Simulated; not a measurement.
# Ba2Au2Cl6, PBE: a self-consistent calculation at fixed positions

Program: an electronic-structure code (development build), plane waves with its own PAW datasets. The cell is a known structure type with other elements put in, then strained and with its atoms displaced. It was generated, and needn't be a real material.

## Input

Lengths are in Å, energies in eV and positions fractional. Keys for the starting density, mixing and convergence are left out.

```yaml
crystal:
  lattice:
    - [0.025074, 5.134974, 5.130065]
    - [5.172909, -0.00101, 5.156149]
    - [5.131506, 5.119654, 0.040394]
  atoms:
    - { symbol: Ba, position: [0.270848, 0.249353, 0.217413] }
    - { symbol: Ba, position: [0.73336, 0.764506, 0.744201] }
    - { symbol: Au, position: [0.011323, 0.993049, 0.973919] }
    - { symbol: Au, position: [0.49035, 0.51999, 0.49916] }
    - { symbol: Cl, position: [0.784365, 0.212197, 0.227829] }
    - { symbol: Cl, position: [0.24546, 0.770952, 0.718522] }
    - { symbol: Cl, position: [0.25003, 0.796253, 0.210982] }
    - { symbol: Cl, position: [0.790648, 0.223009, 0.725843] }
    - { symbol: Cl, position: [0.228028, 0.214265, 0.767983] }
    - { symbol: Cl, position: [0.725728, 0.786207, 0.230133] }
kpoints:
  mp_grid: { grid: [3, 3, 3], shift: [0.0, 0.5, 0.0] }
magnetization:
  spin_polarized: false
scf:
  occupations: { method: fermi_dirac }
  lower_state_search: "off"
hamiltonian:
  pseudopotentials: { kind: paw }
  xc: pbe
basis:
  ecutwfc: 420
```

## Result

- Free energy: -44685.7313 eV per cell, -4468.5731 eV per atom (its zero depends on the PAW datasets)
- Energy extrapolated to zero smearing: -44685.7084 eV per cell
- Valence electrons: 100
- k-points at the start of the run: 14
- Spin: not polarised

Electrons near each atom are the smooth valence density's integral over a sphere (radii in Å: Ba 1.40, Au 1.40, Cl 1.28). The spheres may overlap, only waves up to 11 Å⁻¹ are summed, and the values aren't ionic charges.

| Atom | Electrons |
|---|---|
| Ba 1 | 7.23 |
| Ba 2 | 7.23 |
| Au 3 | 18.20 |
| Au 4 | 17.81 |
| Cl 5 | 6.26 |
| Cl 6 | 6.33 |
| Cl 7 | 6.27 |
| Cl 8 | 6.28 |
| Cl 9 | 6.36 |
| Cl 10 | 6.26 |

Long-wave Fourier components of the smooth valence density, as its integral over the cell times exp(-iG·r), in electrons:

| h k l | d, Å | Re | Im |
|---|---|---|---|
| 0 1 0 | 5.950 | 8.32 | 2.67 |
| 1 1 1 | 5.949 | 0.42 | 3.40 |
| 1 0 0 | 5.910 | 1.05 | -2.48 |
| 0 0 1 | 5.886 | 2.43 | 2.77 |
| 0 1 1 | 5.139 | 30.2 | -0.45 |
| 1 0 1 | 5.128 | 30.2 | 2.88 |
| 1 1 0 | 5.123 | 30.5 | -4.83 |
| 1 2 1 | 3.652 | 27.4 | -3.05 |
| 1 -1 0 | 3.636 | 27.6 | 4.28 |
| 2 1 1 | 3.629 | 27.6 | 0.18 |
| 1 1 2 | 3.624 | 26.8 | 1.87 |
| 0 1 -1 | 3.619 | 27.7 | -3.51 |
| 1 0 -1 | 3.605 | 26.4 | -5.31 |
| 0 2 1 | 3.111 | 1.56 | 5.53 |

This state isn't known to be the ground state.
